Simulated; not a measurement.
# Ga4Si2Mn6Ho6, PBE: a self-consistent calculation at fixed positions

Program: an electronic-structure code (development build), plane waves with its own PAW datasets. The cell is a slab in vacuum. It was generated, and needn't be a real material.

## Input

Lengths are in Å, energies in eV and positions fractional. Keys for the starting density, mixing and convergence are left out.

```yaml
crystal:
  lattice:
    - [7.14273, 0.0, 0.0]
    - [0.189336, 4.430621, 0.0]
    - [0.0, 0.0, 20.489716]
  atoms:
    - { symbol: Ga, position: [0.567292, 0.993305, 0.135027] }
    - { symbol: Ga, position: [0.058115, 0.945659, 0.41381] }
    - { symbol: Ga, position: [0.061695, 0.973541, 0.233123] }
    - { symbol: Ga, position: [0.567173, 0.920952, 0.507629] }
    - { symbol: Si, position: [0.052725, 0.487645, 0.033116] }
    - { symbol: Si, position: [0.551342, 0.426494, 0.316226] }
    - { symbol: Mn, position: [0.947567, 0.981733, 0.102165] }
    - { symbol: Mn, position: [0.47555, 0.943322, 0.384386] }
    - { symbol: Mn, position: [0.433061, 0.963594, 0.260957] }
    - { symbol: Mn, position: [0.956857, 0.89395, 0.537831] }
    - { symbol: Mn, position: [0.289804, 0.982399, 0.035701] }
    - { symbol: Mn, position: [0.816138, 0.935553, 0.317723] }
    - { symbol: Ho, position: [0.803901, 0.477988, 0.199927] }
    - { symbol: Ho, position: [0.280791, 0.417743, 0.479417] }
    - { symbol: Ho, position: [0.27511, 0.462467, 0.162764] }
    - { symbol: Ho, position: [0.787583, 0.450307, 0.446085] }
    - { symbol: Ho, position: [0.632492, 0.463504, 0.030377] }
    - { symbol: Ho, position: [0.136807, 0.442499, 0.316741] }
kpoints:
  mp_grid: { grid: [3, 4, 1], shift: [0.5, 0.0, 0.0] }
magnetization:
  spin_polarized: false
scf:
  occupations: { method: fermi_dirac }
  lower_state_search: "off"
hamiltonian:
  pseudopotentials: { kind: paw }
  xc: pbe
basis:
  ecutwfc: 420
```

## Result

- Free energy: -107690.6613 eV per cell, -5982.8145 eV per atom (its zero depends on the PAW datasets)
- Energy extrapolated to zero smearing: -107688.2354 eV per cell
- Valence electrons: 276
- k-points at the start of the run: 7
- Spin: not polarised

Electrons near each atom are the smooth valence density's integral over a sphere (radii in Å: Ga 1.40, Si 1.40, Mn 1.40, Ho 1.40). The spheres may overlap, only waves up to 11 Å⁻¹ are summed, and the values aren't ionic charges.

| Atom | Electrons |
|---|---|
| Ga 1 | 12.02 |
| Ga 2 | 12.10 |
| Ga 3 | 12.26 |
| Ga 4 | 11.93 |
| Si 5 | 3.00 |
| Si 6 | 3.20 |
| Mn 7 | 14.12 |
| Mn 8 | 14.29 |
| Mn 9 | 14.31 |
| Mn 10 | 14.01 |
| Mn 11 | 14.01 |
| Mn 12 | 14.26 |
| Ho 13 | 18.95 |
| Ho 14 | 18.91 |
| Ho 15 | 18.93 |
| Ho 16 | 18.93 |
| Ho 17 | 18.87 |
| Ho 18 | 19.03 |

Long-wave Fourier components of the smooth valence density, as its integral over the cell times exp(-iG·r), in electrons:

| h k l | d, Å | Re | Im |
|---|---|---|---|
| 0 0 1 | 20.490 | -29.1 | -150 |
| 0 0 2 | 10.245 | 27.9 | -8.02 |
| 1 0 0 | 7.136 | 6.62 | -0.75 |
| 0 0 3 | 6.830 | -27.5 | -31.0 |
| 1 0 1 | 6.739 | -20.0 | -7.65 |
| 1 0 -1 | 6.739 | -10.2 | 7.64 |
| 1 0 2 | 5.856 | -10.5 | 10.0 |
| 1 0 -2 | 5.856 | -17.6 | 4.79 |
| 0 0 4 | 5.122 | 33.5 | -4.02 |
| 1 0 3 | 4.934 | -2.18 | 8.94 |
| 1 0 -3 | 4.934 | -8.71 | -14.9 |
| 0 1 0 | 4.431 | 12.1 | 3.20 |
| 0 1 1 | 4.330 | -8.83 | -14.6 |
| 0 1 -1 | 4.330 | -4.83 | -3.41 |

This state isn't known to be the ground state.
